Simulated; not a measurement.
# H6F2Eu2, r2SCAN: a self-consistent calculation at fixed positions

Program: an electronic-structure code (development build), plane waves with its own PAW datasets. The cell is a known structure type with other elements put in, at an estimated volume. It was generated, and needn't be a real material.

## Input

Lengths are in Å, energies in eV and positions fractional. Keys for the starting density, mixing and convergence are left out.

```yaml
crystal:
  lattice:
    - [7.58621621, 0.0, 0.0]
    - [0.0, 3.7931081, 0.0]
    - [0.0, 0.0, 3.7931081]
  atoms:
    - { symbol: H, position: [0.25, 0.0, 0.0] }
    - { symbol: H, position: [0.75, 0.0, 0.0] }
    - { symbol: H, position: [0.0, 0.5, 0.0] }
    - { symbol: H, position: [0.5, 0.5, 0.0] }
    - { symbol: H, position: [0.0, 0.0, 0.5] }
    - { symbol: H, position: [0.5, 0.0, 0.5] }
    - { symbol: F, position: [0.0, 0.0, 0.0] }
    - { symbol: F, position: [0.5, 0.0, 0.0] }
    - { symbol: Eu, position: [0.25, 0.5, 0.5] }
    - { symbol: Eu, position: [0.75, 0.5, 0.5] }
kpoints:
  mp_grid: { grid: [3, 5, 5], shift: [0.5, 0.0, 0.0] }
magnetization:
  spin_polarized: true
scf:
  occupations: { method: fermi_dirac }
hamiltonian:
  pseudopotentials: { kind: paw }
  xc: r2scan
basis:
  ecutwfc: 500
```

## Result

- Free energy: -19269.5019 eV per cell, -1926.9502 eV per atom (its zero depends on the PAW datasets)
- Energy extrapolated to zero smearing: -19269.4333 eV per cell
- Valence electrons: 54
- k-points at the start of the run: 12
- Spin: collinear
- Total spin moment of the cell: about 10.2 μB

Electrons near each atom are the smooth valence density's integral over a sphere (radii in Å: H 0.66, F 0.96, Eu 1.40). The spheres may overlap, only waves up to 11 Å⁻¹ are summed, and the values aren't ionic charges. The spin moments are the program's own, from other spheres that don't overlap.

| Atom | Electrons | Spin moment, μB |
|---|---|---|
| H 1 | 0.57 | -0.26 |
| H 2 | 0.57 | -0.26 |
| H 3 | 0.57 | -0.27 |
| H 4 | 0.57 | -0.27 |
| H 5 | 0.57 | -0.27 |
| H 6 | 0.57 | -0.27 |
| F 7 | 6.58 | -0.56 |
| F 8 | 6.58 | -0.56 |
| Eu 9 | 14.68 | 6.59 |
| Eu 10 | 14.68 | 6.59 |

Long-wave Fourier components of the smooth valence density, as its integral over the cell times exp(-iG·r), in electrons:

| h k l | d, Å | Re | Im |
|---|---|---|---|
| 2 0 0 | 3.793 | -9.31 | 0.00 |
| 0 0 1 | 3.793 | -9.30 | 0.00 |
| 0 1 0 | 3.793 | -9.30 | 0.00 |
| 2 0 1 | 2.682 | 26.5 | 0.00 |
| 2 0 -1 | 2.682 | 26.5 | 0.00 |
| 2 1 0 | 2.682 | 26.5 | 0.00 |
| 2 -1 0 | 2.682 | 26.5 | 0.00 |
| 0 1 1 | 2.682 | 26.5 | 0.00 |
| 0 1 -1 | 2.682 | 26.5 | 0.00 |
| 2 1 1 | 2.190 | -8.19 | 0.00 |
| 2 1 -1 | 2.190 | -8.19 | 0.00 |
| 2 -1 1 | 2.190 | -8.19 | 0.00 |
| 2 -1 -1 | 2.190 | -8.19 | 0.00 |
| 4 0 0 | 1.897 | 20.7 | 0.00 |

This state isn't known to be the ground state.
